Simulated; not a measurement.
# Y2P2O8, a composed functional: a self-consistent calculation at fixed positions

Program: an electronic-structure code (development build), plane waves with its own PAW datasets. The cell is a known structure type with other elements put in, then strained and with its atoms displaced. It was generated, and needn't be a real material.

## Input

Lengths are in Å, energies in eV and positions fractional. Keys for the starting density, mixing and convergence are left out.

```yaml
crystal:
  lattice:
    - [-3.393019, 3.398834, 3.089062]
    - [3.37638, -3.391835, 3.063083]
    - [3.429458, 3.428274, -3.08137]
  atoms:
    - { symbol: "Y", position: [0.980951, 0.969748, 0.988571] }
    - { symbol: "Y", position: [0.735236, 0.248261, 0.499189] }
    - { symbol: P, position: [0.49758, 0.494169, 0.998843] }
    - { symbol: P, position: [0.255781, 0.752948, 0.498683] }
    - { symbol: O, position: [0.47138, 0.2979, 0.176919] }
    - { symbol: O, position: [0.059589, 0.363192, 0.304991] }
    - { symbol: O, position: [0.120728, 0.297054, 0.81458] }
    - { symbol: O, position: [0.057991, 0.739016, 0.678503] }
    - { symbol: O, position: [0.280438, 0.957247, 0.327631] }
    - { symbol: O, position: [0.701258, 0.52783, 0.81837] }
    - { symbol: O, position: [0.629521, 0.958562, 0.666306] }
    - { symbol: O, position: [0.713584, 0.870913, 0.172045] }
kpoints:
  mp_grid: { grid: [4, 4, 4], shift: [0.0, 0.5, 0.0] }
magnetization:
  spin_polarized: false
scf:
  occupations: { method: methfessel_paxton, width: 0.1451 }
  lower_state_search: "off"
hamiltonian:
  pseudopotentials: { kind: paw }
  xc:
    exchange: { pbe: { weight: 1.0, kappa: 0.749, mu: 0.2766 } }
    correlation: { pbe: { weight: 1.0, beta: 0.0698 } }
basis:
  ecutwfc: 420
```

## Result

- Free energy: -13867.9021 eV per cell, -1155.6585 eV per atom (its zero depends on the PAW datasets)
- Energy extrapolated to zero smearing: -13867.9021 eV per cell
- Valence electrons: 80
- k-points at the start of the run: 32
- Spin: not polarised

Electrons near each atom are the smooth valence density's integral over a sphere (radii in Å: Y 1.40, P 1.39, O 0.95). The spheres may overlap, only waves up to 11 Å⁻¹ are summed, and the values aren't ionic charges.

| Atom | Electrons |
|---|---|
| Y 1 | 9.50 |
| Y 2 | 9.37 |
| P 3 | 6.55 |
| P 4 | 6.48 |
| O 5 | 5.78 |
| O 6 | 5.71 |
| O 7 | 5.75 |
| O 8 | 5.78 |
| O 9 | 5.82 |
| O 10 | 5.84 |
| O 11 | 5.82 |
| O 12 | 5.81 |

Long-wave Fourier components of the smooth valence density, as its integral over the cell times exp(-iG·r), in electrons:

| h k l | d, Å | Re | Im |
|---|---|---|---|
| 0 0 1 | 4.846 | -0.12 | 0.45 |
| 1 -1 0 | 4.794 | 1.39 | -1.30 |
| 1 0 -1 | 4.576 | 7.60 | -5.11 |
| 1 0 0 | 4.575 | 5.01 | 5.98 |
| 0 1 -1 | 4.565 | 4.98 | 6.35 |
| 0 1 0 | 4.551 | 6.46 | -4.78 |
| 1 -1 1 | 3.413 | 23.9 | -0.07 |
| 1 -1 -1 | 3.403 | 23.0 | 0.43 |
| 1 1 -1 | 3.076 | -0.73 | -0.20 |
| 0 1 -2 | 2.743 | -2.64 | 5.42 |
| 1 0 -2 | 2.743 | -6.40 | -2.67 |
| 1 0 1 | 2.743 | -3.22 | 5.30 |
| 0 1 1 | 2.735 | -5.54 | -2.71 |
| 2 -1 0 | 2.729 | -2.58 | 5.69 |

This state isn't known to be the ground state.
